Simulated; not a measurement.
# Pb4O2F2Br2, a composed functional: a self-consistent calculation at fixed positions

Program: an electronic-structure code (development build), plane waves with its own PAW datasets. The cell is a known structure type with other elements put in, then strained and with its atoms displaced. It was generated, and needn't be a real material.

## Input

Lengths are in Å, energies in eV and positions fractional. Keys for the starting density, mixing and convergence are left out.

```yaml
crystal:
  lattice:
    - [-5.895884, 0.084651, -0.028195]
    - [0.084651, -5.800302, -0.01775]
    - [-0.01142, 2.919608, 6.411252]
  atoms:
    - { symbol: Pb, position: [0.80279, 0.888961, 0.234771] }
    - { symbol: Pb, position: [0.180216, 0.336862, 0.284102] }
    - { symbol: Pb, position: [0.771535, 0.614802, 0.699992] }
    - { symbol: Pb, position: [0.238123, 0.093439, 0.707103] }
    - { symbol: O, position: [0.975073, 0.279045, 0.511888] }
    - { symbol: O, position: [0.006427, 0.769701, 0.492188] }
    - { symbol: F, position: [0.497709, 0.274382, 0.482011] }
    - { symbol: F, position: [0.476537, 0.741855, 0.540363] }
    - { symbol: Br, position: [0.767538, 0.244653, 0.97239] }
    - { symbol: Br, position: [0.222867, 0.710424, 0.032948] }
kpoints:
  mp_grid: { grid: [3, 4, 3], shift: [0.0, 0.5, 0.0] }
magnetization:
  spin_polarized: false
scf:
  occupations: { method: fermi_dirac }
  lower_state_search: "off"
hamiltonian:
  pseudopotentials: { kind: paw }
  xc:
    exchange: { pbe: { weight: 1.0, kappa: 0.616, mu: 0.1978 } }
    correlation: pbesol
basis:
  ecutwfc: 420
```

## Result

- Free energy: -55813.9276 eV per cell, -5581.3928 eV per atom (its zero depends on the PAW datasets)
- Energy extrapolated to zero smearing: -55813.9276 eV per cell
- Valence electrons: 96
- k-points at the start of the run: 18
- Spin: not polarised

Electrons near each atom are the smooth valence density's integral over a sphere (radii in Å: Pb 1.40, O 0.95, F 0.96, Br 1.40). The spheres may overlap, only waves up to 11 Å⁻¹ are summed, and the values aren't ionic charges.

| Atom | Electrons |
|---|---|
| Pb 1 | 11.81 |
| Pb 2 | 11.94 |
| Pb 3 | 11.89 |
| Pb 4 | 11.82 |
| O 5 | 5.62 |
| O 6 | 5.55 |
| F 7 | 6.65 |
| F 8 | 6.66 |
| Br 9 | 6.06 |
| Br 10 | 6.07 |

Long-wave Fourier components of the smooth valence density, as its integral over the cell times exp(-iG·r), in electrons:

| h k l | d, Å | Re | Im |
|---|---|---|---|
| 0 0 1 | 6.402 | -21.3 | 0.23 |
| 1 0 0 | 5.894 | 10.6 | 0.03 |
| 0 1 -1 | 5.295 | 5.56 | 3.42 |
| 0 1 0 | 5.270 | 0.78 | -1.20 |
| 1 0 -1 | 4.357 | 2.73 | 8.96 |
| 1 0 1 | 4.315 | 0.88 | -3.27 |
| 1 -1 0 | 3.989 | 14.9 | -1.79 |
| 1 -1 1 | 3.983 | 13.2 | 1.66 |
| 1 1 -1 | 3.896 | -16.4 | 4.45 |
| 1 1 0 | 3.870 | -13.4 | -3.03 |
| 0 1 -2 | 3.448 | -15.7 | 2.56 |
| 0 1 1 | 3.427 | -0.35 | 0.16 |
| 0 0 2 | 3.201 | -2.46 | -8.88 |
| 1 -1 -1 | 2.995 | -26.3 | 5.65 |

This state isn't known to be the ground state.
